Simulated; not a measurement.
# Cu2F4, r2SCAN +U: a self-consistent calculation at fixed positions

Program: an electronic-structure code (development build), plane waves with its own PAW datasets. The cell is strained, with displaced atoms. It was generated, and needn't be a real material.

## Input

Lengths are in Å, energies in eV and positions fractional. Keys for the starting density, mixing and convergence are left out.

```yaml
crystal:
  lattice:
    - [3.496636, -0.087846, 0.097316]
    - [-0.121296, 4.418153, 0.153029]
    - [0.704102, 0.139463, 4.634469]
  atoms:
    - { symbol: Cu, position: [0.983591, 0.982134, 0.012885] }
    - { symbol: Cu, position: [0.407202, 0.507703, 0.467272] }
    - { symbol: F, position: [0.936372, 0.330268, 0.33557] }
    - { symbol: F, position: [0.586343, 0.781368, 0.217014] }
    - { symbol: F, position: [0.00204, 0.711755, 0.715233] }
    - { symbol: F, position: [0.456058, 0.148827, 0.783279] }
kpoints:
  mp_grid: { grid: [5, 4, 4], shift: [0.0, 0.0, 0.5] }
magnetization:
  spin_polarized: true
scf:
  occupations: { method: methfessel_paxton, width: 0.0127 }
hamiltonian:
  pseudopotentials: { kind: paw }
  xc: r2scan
  hubbard:
    projectors: all-electron-ortho-atomic
    sites: [{ species: Cu, l: d, u_eff: 5.85 }]
basis:
  ecutwfc: 500
```

## Result

- Free energy: -16497.8295 eV per cell, -2749.6382 eV per atom (its zero depends on the PAW datasets)
- Energy extrapolated to zero smearing: -16497.8295 eV per cell
- Valence electrons: 66
- k-points at the start of the run: 40
- Spin: collinear
- Total spin moment of the cell: about 0.0 μB

Electrons near each atom are the smooth valence density's integral over a sphere (radii in Å: Cu 1.40, F 0.96). The spheres may overlap, only waves up to 11 Å⁻¹ are summed, and the values aren't ionic charges. The spin moments are the program's own, from other spheres that don't overlap.

| Atom | Electrons | Spin moment, μB |
|---|---|---|
| Cu 1 | 19.15 | -0.78 |
| Cu 2 | 19.31 | 0.79 |
| F 3 | 6.74 | 0.00 |
| F 4 | 6.97 | 0.01 |
| F 5 | 6.76 | -0.03 |
| F 6 | 6.73 | -0.02 |

Long-wave Fourier components of the smooth valence density, as its integral over the cell times exp(-iG·r), in electrons:

| h k l | d, Å | Re | Im |
|---|---|---|---|
| 0 0 1 | 4.604 | -1.73 | -3.85 |
| 0 1 0 | 4.406 | 0.34 | 4.32 |
| 1 0 0 | 3.437 | 3.05 | -3.12 |
| 0 1 1 | 3.301 | 32.4 | 7.66 |
| 0 1 -1 | 3.077 | 30.6 | -2.58 |
| 1 0 1 | 3.029 | 24.8 | 10.1 |
| 1 -1 0 | 2.797 | 19.5 | 6.25 |
| 1 1 0 | 2.631 | 15.7 | 9.00 |
| 1 0 -1 | 2.543 | 14.6 | 6.17 |
| 1 -1 1 | 2.507 | 22.8 | -12.7 |
| 1 1 1 | 2.485 | -12.9 | -6.87 |
| 0 0 2 | 2.302 | 9.15 | 5.12 |
| 1 -1 -1 | 2.289 | -12.0 | -3.66 |
| 0 2 0 | 2.203 | 12.4 | 0.72 |

This state isn't known to be the ground state.
